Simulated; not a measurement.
# Ba2Ti2O6, r2SCAN +U: a self-consistent calculation at fixed positions

Program: an electronic-structure code (development build), plane waves with its own PAW datasets. The cell matches entry 9014756 of the Crystallography Open Database, at 1.022 times its volume per atom.

## Input

Lengths are in Å, energies in eV and positions fractional. Keys for the starting density, mixing and convergence are left out.

```yaml
crystal:
  lattice:
    - [4.04394656, 4.03352048, 0.0]
    - [0.020832, 4.04391634, 4.03350034]
    - [4.04394656, 0.01039585, 4.03350034]
  atoms:
    - { symbol: Ba, position: [0.0, 0.0, 0.0] }
    - { symbol: Ba, position: [0.5, 0.5, 0.5] }
    - { symbol: Ti, position: [0.243, 0.243, 0.243] }
    - { symbol: Ti, position: [0.743, 0.743, 0.743] }
    - { symbol: O, position: [0.49915, 0.00925, 0.00925] }
    - { symbol: O, position: [0.99915, 0.50925, 0.50925] }
    - { symbol: O, position: [0.00925, 0.49915, 0.00925] }
    - { symbol: O, position: [0.50925, 0.99915, 0.50925] }
    - { symbol: O, position: [0.00925, 0.00925, 0.49915] }
    - { symbol: O, position: [0.50925, 0.50925, 0.99915] }
kpoints:
  mp_grid: { grid: [4, 4, 4], shift: [0.0, 0.0, 0.0] }
magnetization:
  spin_polarized: true
scf:
  occupations: { method: tetrahedron }
hamiltonian:
  pseudopotentials: { kind: paw }
  xc: r2scan
  hubbard:
    projectors: all-electron-ortho-atomic
    sites: [{ species: Ti, l: d, u_eff: 2.41 }]
basis:
  ecutwfc: 500
```

## Result

- Free energy: -20363.4988 eV per cell, -2036.3499 eV per atom (its zero depends on the PAW datasets)
- Valence electrons: 80
- k-points at the start of the run: 13
- Spin: collinear, with every site's spin moment under 0.01 μB

Electrons near each atom are the smooth valence density's integral over a sphere (radii in Å: Ba 1.40, Ti 1.40, O 0.95). The spheres may overlap, only waves up to 11 Å⁻¹ are summed, and the values aren't ionic charges.

| Atom | Electrons |
|---|---|
| Ba 1 | 7.43 |
| Ba 2 | 7.43 |
| Ti 3 | 11.70 |
| Ti 4 | 11.70 |
| O 5 | 5.75 |
| O 6 | 5.75 |
| O 7 | 5.75 |
| O 8 | 5.75 |
| O 9 | 5.75 |
| O 10 | 5.75 |

Long-wave Fourier components of the smooth valence density, as its integral over the cell times exp(-iG·r), in electrons:

| h k l | d, Å | Re | Im |
|---|---|---|---|
| 0 1 1 | 4.034 | -17.0 | -1.66 |
| 1 0 1 | 4.034 | -17.0 | -1.66 |
| 1 1 0 | 4.034 | -17.0 | -1.66 |
| 1 1 2 | 2.856 | 11.0 | 4.53 |
| 1 2 1 | 2.856 | 11.0 | 4.53 |
| 2 1 1 | 2.856 | 11.0 | 4.53 |
| 1 0 -1 | 2.849 | 11.0 | 0.00 |
| 1 -1 0 | 2.849 | 11.0 | 0.00 |
| 0 1 -1 | 2.849 | 11.0 | 0.00 |
| 2 2 2 | 2.335 | 14.4 | -7.99 |
| 0 0 2 | 2.327 | 14.4 | -2.67 |
| 2 0 0 | 2.327 | 14.4 | -2.67 |
| 0 2 0 | 2.327 | 14.4 | -2.67 |
| 0 2 2 | 2.017 | 29.7 | -1.10 |

This state isn't known to be the ground state.
